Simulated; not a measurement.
# Sb2PrNi2, r2SCAN: a self-consistent calculation at fixed positions

Program: an electronic-structure code (development build), plane waves with its own PAW datasets. The cell matches entry 1538982 of the Crystallography Open Database, at 0.964 times its volume per atom.

## Input

Lengths are in Å, energies in eV and positions fractional. Keys for the starting density, mixing and convergence are left out.

```yaml
crystal:
  lattice:
    - [-2.15693795, 2.15693795, 4.89175943]
    - [2.15693795, -2.15693795, 4.89175943]
    - [2.15693795, 2.15693795, -4.89175943]
  atoms:
    - { symbol: Sb, position: [0.375, 0.375, 0.0] }
    - { symbol: Sb, position: [0.625, 0.625, 0.0] }
    - { symbol: Pr, position: [0.0, 0.0, 0.0] }
    - { symbol: Ni, position: [0.75, 0.25, 0.5] }
    - { symbol: Ni, position: [0.25, 0.75, 0.5] }
kpoints:
  mp_grid: { grid: [5, 5, 6], shift: [0.5, 0.5, 0.5] }
magnetization:
  spin_polarized: true
scf:
  occupations: { method: cold, width: 0.2586 }
hamiltonian:
  pseudopotentials: { kind: paw }
  xc: r2scan
basis:
  ecutwfc: 500
```

## Result

- Free energy: -31639.8135 eV per cell, -6327.9627 eV per atom (its zero depends on the PAW datasets)
- Energy extrapolated to zero smearing: -31639.8156 eV per cell
- Valence electrons: 79
- k-points at the start of the run: 75 (the crystal's symmetry wasn't imposed)
- Spin: collinear
- Total spin moment of the cell: about 2.2 μB

Electrons near each atom are the smooth valence density's integral over a sphere (radii in Å: Sb 1.40, Pr 1.40, Ni 1.38). The spheres may overlap, only waves up to 11 Å⁻¹ are summed, and the values aren't ionic charges. The spin moments are the program's own, from other spheres that don't overlap.

| Atom | Electrons | Spin moment, μB |
|---|---|---|
| Sb 1 | 13.65 | -0.01 |
| Sb 2 | 13.65 | -0.01 |
| Pr 3 | 10.54 | 2.21 |
| Ni 4 | 17.97 | -0.05 |
| Ni 5 | 17.97 | -0.05 |

Long-wave Fourier components of the smooth valence density, as the integral over the cell of the density times exp(-iG·r), in electrons:

| h k l | d, Å | Re | Im |
|---|---|---|---|
| 1 1 -1 | 4.892 | -23.1 | 0.00 |
| 0 1 0 | 3.947 | -7.51 | 0.00 |
| 0 1 -1 | 3.947 | -7.51 | 0.00 |
| 1 0 0 | 3.947 | -7.51 | 0.00 |
| 1 0 -1 | 3.947 | -7.51 | 0.00 |
| 0 0 1 | 3.050 | -3.88 | 0.00 |
| 1 -1 0 | 3.050 | -3.88 | 0.00 |
| 2 1 -2 | 2.602 | 15.5 | 0.00 |
| 1 2 -2 | 2.602 | 15.5 | 0.00 |
| 1 2 -1 | 2.602 | 15.5 | 0.00 |
| 2 1 -1 | 2.602 | 15.5 | 0.00 |
| 0 2 -1 | 2.588 | 29.7 | 0.00 |
| 1 1 0 | 2.588 | 29.7 | 0.00 |
| 1 1 -2 | 2.588 | 29.7 | 0.00 |

This state isn't known to be the ground state. An open f shell has many self-consistent states, and a run often ends in a higher one.
